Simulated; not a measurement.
# O5PdSr2NiLi2, r2SCAN: a self-consistent calculation at fixed positions

Program: an electronic-structure code (development build), plane waves with its own PAW datasets. The cell is a stack of two films. It was generated, and needn't be a real material.

## Input

Lengths are in Å, energies in eV and positions fractional. Keys for the starting density, mixing and convergence are left out.

```yaml
crystal:
  lattice:
    - [5.91695, -0.015259, 0.15203]
    - [0.80883, 3.112548, 0.080494]
    - [0.206943, 0.159929, 8.156581]
  atoms:
    - { symbol: O, position: [0.077382, 0.557037, 0.255912] }
    - { symbol: Pd, position: [0.172215, 0.511872, 0.557198], spin: 1.0 }
    - { symbol: O, position: [0.689154, 0.763706, 0.037161] }
    - { symbol: O, position: [0.485253, 0.339059, 0.452861] }
    - { symbol: Sr, position: [0.350706, 0.920911, 0.170773] }
    - { symbol: Sr, position: [0.815193, 0.196619, 0.331772] }
    - { symbol: Ni, position: [0.936737, 0.347699, 0.785625], spin: -2.0 }
    - { symbol: Li, position: [0.432269, 0.616445, 0.875824] }
    - { symbol: Li, position: [0.446125, 0.084547, 0.684109] }
    - { symbol: O, position: [0.194823, 0.72981, 0.734104] }
    - { symbol: O, position: [0.65915, 0.988478, 0.826791] }
kpoints:
  mp_grid: { grid: [3, 6, 3], shift: [0.0, 0.0, 0.0] }
magnetization:
  spin_polarized: true
scf:
  occupations: { method: fermi_dirac, width: 0.0675 }
hamiltonian:
  pseudopotentials: { kind: paw }
  xc: r2scan
basis:
  ecutwfc: 500
```

## Result

- Free energy: -23191.0431 eV per cell, -2108.2766 eV per atom (its zero depends on the PAW datasets)
- Energy extrapolated to zero smearing: -23191.0409 eV per cell
- Valence electrons: 92
- k-points at the start of the run: 28
- Spin: collinear
- Total spin moment of the cell: about -2.0 μB

Electrons near each atom are the smooth valence density's integral over a sphere (radii in Å: O 0.95, Pd 1.40, Sr 1.40, Ni 1.38, Li 1.40). The spheres may overlap, only waves up to 11 Å⁻¹ are summed, and the values aren't ionic charges. The spin moments are the program's own, from other spheres that don't overlap.

| Atom | Electrons | Spin moment, μB |
|---|---|---|
| O 1 | 5.75 | 0.02 |
| Pd 2 | 18.31 | 0.07 |
| O 3 | 5.54 | -0.44 |
| O 4 | 5.71 | 0.12 |
| Sr 5 | 8.35 | -0.01 |
| Sr 6 | 8.42 | 0.00 |
| Ni 7 | 17.13 | -1.28 |
| Li 8 | 3.56 | 0.00 |
| Li 9 | 4.28 | -0.01 |
| O 10 | 5.93 | -0.03 |
| O 11 | 5.58 | -0.40 |

Long-wave Fourier components of the smooth valence density, as its integral over the cell times exp(-iG·r), in electrons:

| h k l | d, Å | Re | Im |
|---|---|---|---|
| 0 0 1 | 8.144 | -9.31 | 13.7 |
| 1 0 0 | 5.727 | 12.6 | -6.84 |
| 1 0 1 | 4.775 | -5.64 | 26.4 |
| 1 0 -1 | 4.600 | -5.67 | 5.06 |
| 0 0 2 | 4.072 | -15.7 | 2.08 |
| 1 0 2 | 3.383 | -34.5 | -3.19 |
| 1 0 -2 | 3.258 | 2.91 | -6.28 |
| 0 1 0 | 3.113 | -16.1 | -5.22 |
| 1 1 0 | 3.073 | -7.70 | 4.01 |
| 0 1 1 | 2.946 | 18.8 | 1.17 |
| 1 1 1 | 2.933 | -0.41 | -22.3 |
| 0 1 -1 | 2.871 | 7.51 | 16.2 |
| 2 0 0 | 2.864 | 0.13 | -2.63 |
| 1 1 -1 | 2.820 | -8.48 | -15.1 |

This state isn't known to be the ground state.
